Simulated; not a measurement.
# Fe2O4H2, a composed functional: a self-consistent calculation at fixed positions

Program: an electronic-structure code (development build), plane waves with its own PAW datasets. The cell is strained, with displaced atoms. It was generated, and needn't be a real material.

## Input

Lengths are in Å, energies in eV and positions fractional. Keys for the starting density, mixing and convergence are left out.

```yaml
crystal:
  lattice:
    - [-3.935957, 0.004517, 0.000714]
    - [-0.000565, 0.004271, 3.115217]
    - [-0.007519, 6.361089, 1.566262]
  atoms:
    - { symbol: Fe, position: [0.751372, 0.161543, 0.615419] }
    - { symbol: Fe, position: [0.26505, 0.781057, 0.382187] }
    - { symbol: O, position: [0.735061, 0.834972, 0.348313] }
    - { symbol: O, position: [0.27607, 0.192731, 0.635967] }
    - { symbol: O, position: [0.71609, 0.60005, 0.874797] }
    - { symbol: O, position: [0.259758, 0.368994, 0.142298] }
    - { symbol: H, position: [0.000302, 0.971802, 0.00153] }
    - { symbol: H, position: [0.497627, 0.044766, 0.987291] }
kpoints:
  mp_grid: { grid: [5, 6, 3], shift: [0.5, 0.5, 0.0] }
magnetization:
  spin_polarized: false
scf:
  occupations: { method: cold, width: 0.1158 }
  lower_state_search: "off"
hamiltonian:
  pseudopotentials: { kind: paw }
  xc: { exchange: r2scan, correlation: pbesol }
basis:
  ecutwfc: 500
```

## Result

- Free energy: -11278.1216 eV per cell, -1409.7652 eV per atom (its zero depends on the PAW datasets)
- Energy extrapolated to zero smearing: -11278.1170 eV per cell
- Valence electrons: 58
- k-points at the start of the run: 45
- Spin: not polarised

Electrons near each atom are the smooth valence density's integral over a sphere (radii in Å: Fe 1.40, O 0.95, H 0.66). The spheres may overlap, only waves up to 11 Å⁻¹ are summed, and the values aren't ionic charges.

| Atom | Electrons |
|---|---|
| Fe 1 | 15.56 |
| Fe 2 | 15.67 |
| O 3 | 5.59 |
| O 4 | 5.62 |
| O 5 | 5.39 |
| O 6 | 5.42 |
| H 7 | 0.31 |
| H 8 | 0.32 |

Long-wave Fourier components of the smooth valence density, as its integral over the cell times exp(-iG·r), in electrons:

| h k l | d, Å | Re | Im |
|---|---|---|---|
| 0 0 1 | 6.359 | -19.3 | -0.86 |
| 1 0 0 | 3.936 | -3.78 | -0.02 |
| 1 0 1 | 3.350 | -14.7 | 0.56 |
| 1 0 -1 | 3.343 | 16.1 | 0.39 |
| 0 0 2 | 3.179 | 0.24 | -0.03 |
| 0 1 1 | 3.028 | 3.62 | 0.94 |
| 0 1 0 | 3.024 | 6.22 | 0.47 |
| 0 1 2 | 2.514 | -28.9 | -3.52 |
| 0 1 -1 | 2.507 | -24.6 | -2.15 |
| 1 0 2 | 2.476 | 5.45 | -0.99 |
| 1 0 -2 | 2.470 | -5.08 | 1.77 |
| 1 1 1 | 2.401 | -10.6 | -2.68 |
| 1 -1 -1 | 2.399 | 10.7 | -4.43 |
| 1 -1 0 | 2.398 | -6.26 | 4.35 |

This state isn't known to be the ground state.
